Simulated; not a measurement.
# O7K2Cu3Mo, r2SCAN: a self-consistent calculation at fixed positions

Program: an electronic-structure code (development build), plane waves with its own PAW datasets. The cell is a slab in vacuum. It was generated, and needn't be a real material.

## Input

Lengths are in Å, energies in eV and positions fractional. Keys for the starting density, mixing and convergence are left out.

```yaml
crystal:
  lattice:
    - [11.124579, 0.0, 0.0]
    - [0.022142, 3.679749, 0.0]
    - [0.0, 0.0, 17.179317]
  atoms:
    - { symbol: O, position: [0.157287, 0.972316, 0.050178] }
    - { symbol: O, position: [0.837268, 0.010609, 0.052218] }
    - { symbol: O, position: [0.361562, 0.490029, 0.058788] }
    - { symbol: O, position: [0.62544, 0.502223, 0.052438] }
    - { symbol: K, position: [0.17948, 0.506362, 0.167209] }
    - { symbol: K, position: [0.803573, 0.49382, 0.168507] }
    - { symbol: Cu, position: [0.007868, 0.011201, 0.054436], spin: 1.0 }
    - { symbol: O, position: [0.009458, 0.043523, 0.16337] }
    - { symbol: Mo, position: [0.50073, 0.491492, 0.163864], spin: 2.0 }
    - { symbol: O, position: [0.38673, 0.028477, 0.160391] }
    - { symbol: O, position: [0.62017, 0.005335, 0.161284] }
    - { symbol: Cu, position: [0.349746, 0.017813, 0.053614], spin: -1.0 }
    - { symbol: Cu, position: [0.656952, 0.007516, 0.057089], spin: -1.0 }
kpoints:
  mp_grid: { grid: [2, 5, 1], shift: [0.5, 0.5, 0.0] }
magnetization:
  spin_polarized: true
scf:
  occupations: { method: fermi_dirac, width: 0.0879 }
hamiltonian:
  pseudopotentials: { kind: paw }
  xc: r2scan
basis:
  ecutwfc: 500
```

## Result

- Free energy: -31915.1426 eV per cell, -2455.0110 eV per atom (its zero depends on the PAW datasets)
- Energy extrapolated to zero smearing: -31915.0743 eV per cell
- Valence electrons: 131
- k-points at the start of the run: 5
- Spin: collinear
- Total spin moment of the cell: about -0.9 μB

Electrons near each atom are the smooth valence density's integral over a sphere (radii in Å: O 0.95, K 1.40, Cu 1.40, Mo 1.40). The spheres may overlap, only waves up to 11 Å⁻¹ are summed, and the values aren't ionic charges. The spin moments are the program's own, from other spheres that don't overlap.

| Atom | Electrons | Spin moment, μB |
|---|---|---|
| O 1 | 5.63 | -0.23 |
| O 2 | 5.52 | -0.53 |
| O 3 | 5.66 | -0.25 |
| O 4 | 5.61 | -0.32 |
| K 5 | 7.90 | 0.00 |
| K 6 | 7.89 | 0.00 |
| Cu 7 | 19.48 | -0.21 |
| O 8 | 5.50 | 0.03 |
| Mo 9 | 12.17 | 1.44 |
| O 10 | 5.63 | -0.15 |
| O 11 | 5.65 | -0.14 |
| Cu 12 | 19.29 | -0.53 |
| Cu 13 | 19.32 | -0.68 |

Long-wave Fourier components of the smooth valence density, as its integral over the cell times exp(-iG·r), in electrons:

| h k l | d, Å | Re | Im |
|---|---|---|---|
| 0 0 1 | 17.179 | 101 | -69.1 |
| 1 0 0 | 11.124 | -13.8 | -0.46 |
| 1 0 1 | 9.338 | -8.73 | 8.86 |
| 1 0 -1 | 9.338 | -9.12 | -10.2 |
| 0 0 2 | 8.590 | 38.3 | -90.6 |
| 1 0 2 | 6.799 | 0.81 | 10.1 |
| 1 0 -2 | 6.799 | 0.82 | -12.1 |
| 0 0 3 | 5.726 | -4.85 | -65.7 |
| 2 0 0 | 5.562 | 6.97 | -3.39 |
| 2 0 1 | 5.292 | 1.22 | -8.49 |
| 2 0 -1 | 5.292 | 5.60 | 3.91 |
| 1 0 3 | 5.091 | 6.23 | 4.01 |
| 1 0 -3 | 5.091 | 7.16 | -6.04 |
| 2 0 2 | 4.669 | -6.16 | -6.38 |

This state isn't known to be the ground state.
